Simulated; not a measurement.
# Li2Be2B2I6, PBE: a self-consistent calculation at fixed positions

Program: an electronic-structure code (development build), plane waves with its own PAW datasets. The cell is a known structure type with other elements put in, then strained and with its atoms displaced. It was generated, and needn't be a real material.

## Input

Lengths are in Å, energies in eV and positions fractional. Keys for the starting density, mixing and convergence are left out.

```yaml
crystal:
  lattice:
    - [6.981021, 0.1103, 0.182094]
    - [3.523949, 6.065361, 0.11701]
    - [2.995367, 2.267353, 8.121997]
  atoms:
    - { symbol: Li, position: [0.751793, 0.117648, 0.199574] }
    - { symbol: Li, position: [0.24241, 0.882128, 0.824853] }
    - { symbol: Be, position: [0.310392, 0.759674, 0.344524] }
    - { symbol: Be, position: [0.644241, 0.284171, 0.657681] }
    - { symbol: B, position: [0.058804, 0.367486, 0.286739] }
    - { symbol: B, position: [0.935801, 0.595674, 0.713897] }
    - { symbol: I, position: [0.117393, 0.681156, 0.233058] }
    - { symbol: I, position: [0.855344, 0.290986, 0.794239] }
    - { symbol: I, position: [0.364243, 0.125327, 0.219918] }
    - { symbol: I, position: [0.640751, 0.894616, 0.757985] }
    - { symbol: I, position: [0.221597, 0.562983, 0.668209] }
    - { symbol: I, position: [0.691221, 0.462428, 0.395619] }
kpoints:
  mp_grid: { grid: [3, 3, 3], shift: [0.0, 0.5, 0.5] }
magnetization:
  spin_polarized: false
scf:
  occupations: { method: fermi_dirac }
  lower_state_search: "off"
hamiltonian:
  pseudopotentials: { kind: paw }
  xc: pbe
basis:
  ecutwfc: 420
```

## Result

- Free energy: -45973.7106 eV per cell, -3831.1425 eV per atom (its zero depends on the PAW datasets)
- Energy extrapolated to zero smearing: -45973.5838 eV per cell
- Valence electrons: 118
- k-points at the start of the run: 14
- Spin: not polarised

Electrons near each atom are the smooth valence density's integral over a sphere (radii in Å: Li 1.40, Be 1.31, B 1.15, I 1.40). The spheres may overlap, only waves up to 11 Å⁻¹ are summed, and the values aren't ionic charges.

| Atom | Electrons |
|---|---|
| Li 1 | 2.47 |
| Li 2 | 2.48 |
| Be 3 | 1.88 |
| Be 4 | 2.22 |
| B 5 | 2.96 |
| B 6 | 3.42 |
| I 7 | 15.20 |
| I 8 | 15.21 |
| I 9 | 15.31 |
| I 10 | 15.23 |
| I 11 | 15.50 |
| I 12 | 15.29 |

Long-wave Fourier components of the smooth valence density, as its integral over the cell times exp(-iG·r), in electrons:

| h k l | d, Å | Re | Im |
|---|---|---|---|
| 0 0 1 | 8.032 | -11.4 | 3.61 |
| 1 1 1 | 5.884 | -5.96 | 2.38 |
| 1 0 0 | 5.865 | 1.70 | 1.14 |
| 0 1 0 | 5.786 | -15.9 | -0.38 |
| 1 1 0 | 5.475 | -3.02 | 6.13 |
| 0 1 1 | 5.442 | 17.4 | -3.58 |
| 1 0 1 | 5.255 | -16.8 | -0.09 |
| 1 0 -1 | 4.346 | 22.2 | -5.86 |
| 1 1 2 | 4.248 | 46.6 | -2.54 |
| 0 1 -1 | 4.189 | 21.1 | -3.32 |
| 0 0 2 | 4.016 | -56.5 | 2.38 |
| 0 1 2 | 3.816 | 2.20 | -6.60 |
| 1 1 -1 | 3.811 | -8.08 | -0.80 |
| 1 0 2 | 3.668 | -31.3 | 5.72 |

This state isn't known to be the ground state.
